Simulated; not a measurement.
# Si2BLi2, PBE: a self-consistent calculation at fixed positions

Program: an electronic-structure code (development build), plane waves with its own PAW datasets. The cell is a known structure type with other elements put in, at an estimated volume. It was generated, and needn't be a real material.

## Input

Lengths are in Å, energies in eV and positions fractional. Keys for the starting density, mixing and convergence are left out.

```yaml
crystal:
  lattice:
    - [0.0, 3.647003, 0.0]
    - [3.647003, 0.0, 0.0]
    - [1.823501, 1.823501, -4.513617]
  atoms:
    - { symbol: Si, position: [0.384, 0.384, 0.232] }
    - { symbol: Si, position: [0.616, 0.616, 0.768] }
    - { symbol: B, position: [0.0, 0.0, 0.0] }
    - { symbol: Li, position: [0.75, 0.25, 0.5] }
    - { symbol: Li, position: [0.25, 0.75, 0.5] }
kpoints:
  mp_grid: { grid: [5, 5, 4], shift: [0.0, 0.0, 0.5] }
magnetization:
  spin_polarized: false
scf:
  occupations: { method: fermi_dirac }
  lower_state_search: "off"
hamiltonian:
  pseudopotentials: { kind: paw }
  xc: pbe
basis:
  ecutwfc: 420
```

## Result

- Free energy: -1830.8221 eV per cell, -366.1644 eV per atom (its zero depends on the PAW datasets)
- Energy extrapolated to zero smearing: -1830.7860 eV per cell
- Valence electrons: 17
- k-points at the start of the run: 30
- Spin: not polarised

Electrons near each atom are the smooth valence density's integral over a sphere (radii in Å: Si 1.40, B 1.15, Li 1.40). The spheres may overlap, only waves up to 11 Å⁻¹ are summed, and the values aren't ionic charges.

| Atom | Electrons |
|---|---|
| Si 1 | 3.59 |
| Si 2 | 3.59 |
| B 3 | 2.14 |
| Li 4 | 3.78 |
| Li 5 | 3.78 |

Long-wave Fourier components of the smooth valence density, as its integral over the cell times exp(-iG·r), in electrons:

| h k l | d, Å | Re | Im |
|---|---|---|---|
| 0 0 1 | 4.514 | -2.13 | 0.00 |
| 1 0 1 | 3.381 | -0.68 | 0.00 |
| 0 1 0 | 3.381 | -0.68 | 0.00 |
| 0 1 1 | 3.381 | -0.68 | 0.00 |
| 1 0 0 | 3.381 | -0.68 | 0.00 |
| 1 1 1 | 2.579 | -1.21 | 0.00 |
| 1 -1 0 | 2.579 | -1.21 | 0.00 |
| 0 1 2 | 2.321 | 0.97 | 0.00 |
| 0 1 -1 | 2.321 | 0.98 | 0.00 |
| 1 0 2 | 2.321 | 0.97 | 0.00 |
| 1 0 -1 | 2.321 | 0.98 | 0.00 |
| 0 0 2 | 2.257 | 3.52 | 0.00 |
| 1 1 0 | 2.239 | 3.81 | 0.00 |
| 1 -1 1 | 2.239 | 3.80 | 0.00 |

This state isn't known to be the ground state.
